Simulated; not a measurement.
# Bi4Cl4S4, PBE: a self-consistent calculation at fixed positions

Program: an electronic-structure code (development build), plane waves with its own PAW datasets. The cell matches entry 1535791 of the Crystallography Open Database, at 1.049 times its volume per atom.

## Input

Lengths are in Å, energies in eV and positions fractional. Keys for the starting density, mixing and convergence are left out.

```yaml
crystal:
  lattice:
    - [7.822901, 0.0, 0.0]
    - [0.0, 10.027537, 0.0]
    - [0.0, 0.0, 4.063845]
  atoms:
    - { symbol: Bi, position: [0.14, 0.138, 0.25] }
    - { symbol: Bi, position: [0.86, 0.862, 0.75] }
    - { symbol: Bi, position: [0.64, 0.362, 0.25] }
    - { symbol: Bi, position: [0.36, 0.638, 0.75] }
    - { symbol: Cl, position: [0.5, 0.79, 0.25] }
    - { symbol: Cl, position: [0.5, 0.21, 0.75] }
    - { symbol: Cl, position: [0.0, 0.71, 0.25] }
    - { symbol: Cl, position: [0.0, 0.29, 0.75] }
    - { symbol: S, position: [0.77, 0.04, 0.25] }
    - { symbol: S, position: [0.23, 0.96, 0.75] }
    - { symbol: S, position: [0.27, 0.46, 0.25] }
    - { symbol: S, position: [0.73, 0.54, 0.75] }
kpoints:
  mp_grid: { grid: [3, 2, 5], shift: [0.5, 0.5, 0.0] }
magnetization:
  spin_polarized: false
scf:
  occupations: { method: fermi_dirac }
  lower_state_search: "off"
hamiltonian:
  pseudopotentials: { kind: paw }
  xc: pbe
basis:
  ecutwfc: 420
```

## Result

- Free energy: -57518.1523 eV per cell, -4793.1794 eV per atom (its zero depends on the PAW datasets)
- Energy extrapolated to zero smearing: -57518.1520 eV per cell
- Valence electrons: 112
- k-points at the start of the run: 6
- Spin: not polarised

Electrons near each atom are the smooth valence density's integral over a sphere (radii in Å: Bi 1.40, Cl 1.28, S 1.32). The spheres may overlap, only waves up to 11 Å⁻¹ are summed, and the values aren't ionic charges.

| Atom | Electrons |
|---|---|
| Bi 1 | 12.54 |
| Bi 2 | 12.54 |
| Bi 3 | 12.54 |
| Bi 4 | 12.54 |
| Cl 5 | 6.20 |
| Cl 6 | 6.20 |
| Cl 7 | 6.20 |
| Cl 8 | 6.20 |
| S 9 | 5.14 |
| S 10 | 5.14 |
| S 11 | 5.14 |
| S 12 | 5.14 |

Long-wave Fourier components of the smooth valence density, as its integral over the cell times exp(-iG·r), in electrons:

| h k l | d, Å | Re | Im |
|---|---|---|---|
| 1 1 0 | 6.168 | 16.9 | 0.00 |
| 1 -1 0 | 6.168 | 16.9 | 0.00 |
| 0 2 0 | 5.014 | -10.8 | 0.00 |
| 1 2 0 | 4.221 | -23.6 | 0.00 |
| 1 -2 0 | 4.221 | 23.6 | 0.00 |
| 2 0 0 | 3.912 | -3.00 | 0.00 |
| 0 1 1 | 3.766 | -14.8 | 0.00 |
| 0 1 -1 | 3.766 | 14.8 | 0.00 |
| 2 1 0 | 3.644 | -27.1 | 0.00 |
| 2 -1 0 | 3.644 | 27.1 | 0.00 |
| 1 1 1 | 3.393 | -5.33 | 0.00 |
| 1 1 -1 | 3.393 | 5.33 | 0.00 |
| 1 -1 1 | 3.393 | -5.33 | 0.00 |
| 1 -1 -1 | 3.393 | 5.33 | 0.00 |

This state isn't known to be the ground state.
